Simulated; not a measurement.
# As2Li2O6, a composed functional: a self-consistent calculation at fixed positions

Program: an electronic-structure code (development build), plane waves with its own PAW datasets. The cell is strained, with displaced atoms. It was generated, and needn't be a real material.

## Input

Lengths are in Å, energies in eV and positions fractional. Keys for the starting density, mixing and convergence are left out.

```yaml
crystal:
  lattice:
    - [2.357202, 4.068012, -0.01746]
    - [-2.334095, 4.054671, -0.009704]
    - [-0.015343, -2.723012, 4.629974]
  atoms:
    - { symbol: As, position: [0.323872, 0.341542, 0.004771] }
    - { symbol: As, position: [0.674592, 0.650665, 0.983327] }
    - { symbol: Li, position: [0.122029, 0.13149, 0.407895] }
    - { symbol: Li, position: [0.878387, 0.852733, 0.573127] }
    - { symbol: O, position: [0.277836, 0.561666, 0.788853] }
    - { symbol: O, position: [0.920677, 0.296777, 0.766711] }
    - { symbol: O, position: [0.530858, 0.947908, 0.766009] }
    - { symbol: O, position: [0.721172, 0.420432, 0.217216] }
    - { symbol: O, position: [0.080519, 0.69319, 0.210737] }
    - { symbol: O, position: [0.444644, 0.070366, 0.210117] }
kpoints:
  mp_grid: { grid: [5, 5, 4], shift: [0.0, 0.5, 0.0] }
magnetization:
  spin_polarized: false
scf:
  occupations: { method: gaussian, width: 0.1395 }
  lower_state_search: "off"
hamiltonian:
  pseudopotentials: { kind: paw }
  xc: { exchange: r2scan, correlation: pbesol }
basis:
  ecutwfc: 500
```

## Result

- Free energy: -13572.3936 eV per cell, -1357.2394 eV per atom (its zero depends on the PAW datasets)
- Energy extrapolated to zero smearing: -13572.3936 eV per cell
- Valence electrons: 72
- k-points at the start of the run: 51
- Spin: not polarised

Electrons near each atom are the smooth valence density's integral over a sphere (radii in Å: As 1.40, Li 1.40, O 0.95). The spheres may overlap, only waves up to 11 Å⁻¹ are summed, and the values aren't ionic charges.

| Atom | Electrons |
|---|---|
| As 1 | 17.29 |
| As 2 | 16.38 |
| Li 3 | 3.75 |
| Li 4 | 3.51 |
| O 5 | 5.95 |
| O 6 | 5.97 |
| O 7 | 5.89 |
| O 8 | 5.88 |
| O 9 | 6.00 |
| O 10 | 5.91 |

Long-wave Fourier components of the smooth valence density, as the integral over the cell of the density times exp(-iG·r), in electrons:

| h k l | d, Å | Re | Im |
|---|---|---|---|
| 0 0 1 | 4.621 | 26.2 | 0.90 |
| 1 1 -1 | 3.904 | -12.7 | 1.41 |
| 1 0 0 | 3.901 | -9.75 | -0.85 |
| 0 1 0 | 3.889 | -12.9 | -1.36 |
| 1 0 -1 | 3.521 | -12.2 | -0.33 |
| 0 1 -1 | 3.499 | -13.8 | -0.01 |
| 1 1 0 | 3.494 | -12.8 | -0.13 |
| 1 1 -2 | 2.645 | -12.0 | 0.07 |
| 0 1 1 | 2.633 | -13.9 | -0.53 |
| 1 0 1 | 2.631 | -11.1 | -1.44 |
| 2 1 -1 | 2.351 | 10.8 | -0.19 |
| 1 -1 0 | 2.346 | 6.26 | -0.99 |
| 1 2 -1 | 2.339 | 9.97 | 0.25 |
| 0 0 2 | 2.310 | -2.31 | -0.33 |

This state isn't known to be the ground state.
